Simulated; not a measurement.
# H2S, a composed functional: a self-consistent calculation at fixed positions

Program: an electronic-structure code (development build), plane waves with its own PAW datasets. The cell is a known structure type with other elements put in, then strained and with its atoms displaced. It was generated, and needn't be a real material.

## Input

Lengths are in Å, energies in eV and positions fractional. Keys for the starting density, mixing and convergence are left out.

```yaml
crystal:
  lattice:
    - [0.010982, 2.747899, 2.733998]
    - [2.851988, -0.069461, 2.814441]
    - [2.834521, 2.810876, -0.051995]
  atoms:
    - { symbol: H, position: [0.257102, 0.266427, 0.250141] }
    - { symbol: H, position: [0.765751, 0.756311, 0.681732] }
    - { symbol: S, position: [0.056238, 0.965452, 0.993363] }
kpoints:
  mp_grid: { grid: [6, 5, 6], shift: [0.0, 0.0, 0.0] }
magnetization:
  spin_polarized: false
scf:
  occupations: { method: gaussian, width: 0.0177 }
  lower_state_search: "off"
hamiltonian:
  pseudopotentials: { kind: paw }
  xc: { exchange: b88, correlation: lda }
basis:
  ecutwfc: 420
```

## Result

- Free energy: -951.2398 eV per cell, -317.0799 eV per atom (its zero depends on the PAW datasets)
- Energy extrapolated to zero smearing: -951.2397 eV per cell
- Valence electrons: 8
- k-points at the start of the run: 92
- Spin: not polarised

Electrons near each atom are the smooth valence density's integral over a sphere (radii in Å: H 0.66, S 1.32). The spheres may overlap, only waves up to 11 Å⁻¹ are summed, and the values aren't ionic charges.

| Atom | Electrons |
|---|---|
| H 1 | 0.42 |
| H 2 | 0.43 |
| S 3 | 4.85 |

Long-wave Fourier components of the smooth valence density, as the integral over the cell of the density times exp(-iG·r), in electrons:

| h k l | d, Å | Re | Im |
|---|---|---|---|
| 0 1 0 | 3.317 | 2.86 | 0.66 |
| 0 0 1 | 3.290 | 2.68 | 0.06 |
| 1 1 1 | 3.209 | 3.04 | -0.25 |
| 1 0 0 | 3.193 | 2.65 | -0.97 |
| 0 1 1 | 2.838 | 1.20 | 0.46 |
| 1 0 1 | 2.812 | 1.11 | -0.90 |
| 1 1 0 | 2.798 | 1.18 | -0.15 |
| 0 1 -1 | 2.032 | 1.44 | -0.09 |
| 1 2 1 | 2.002 | 1.39 | 0.09 |
| 1 -1 0 | 1.999 | 1.31 | -0.37 |
| 1 1 2 | 1.995 | 1.29 | 0.16 |
| 1 0 -1 | 1.982 | 1.27 | -0.44 |
| 2 1 1 | 1.938 | 1.19 | -0.24 |
| 1 -1 1 | 1.721 | 0.20 | -0.16 |

This state isn't known to be the ground state.
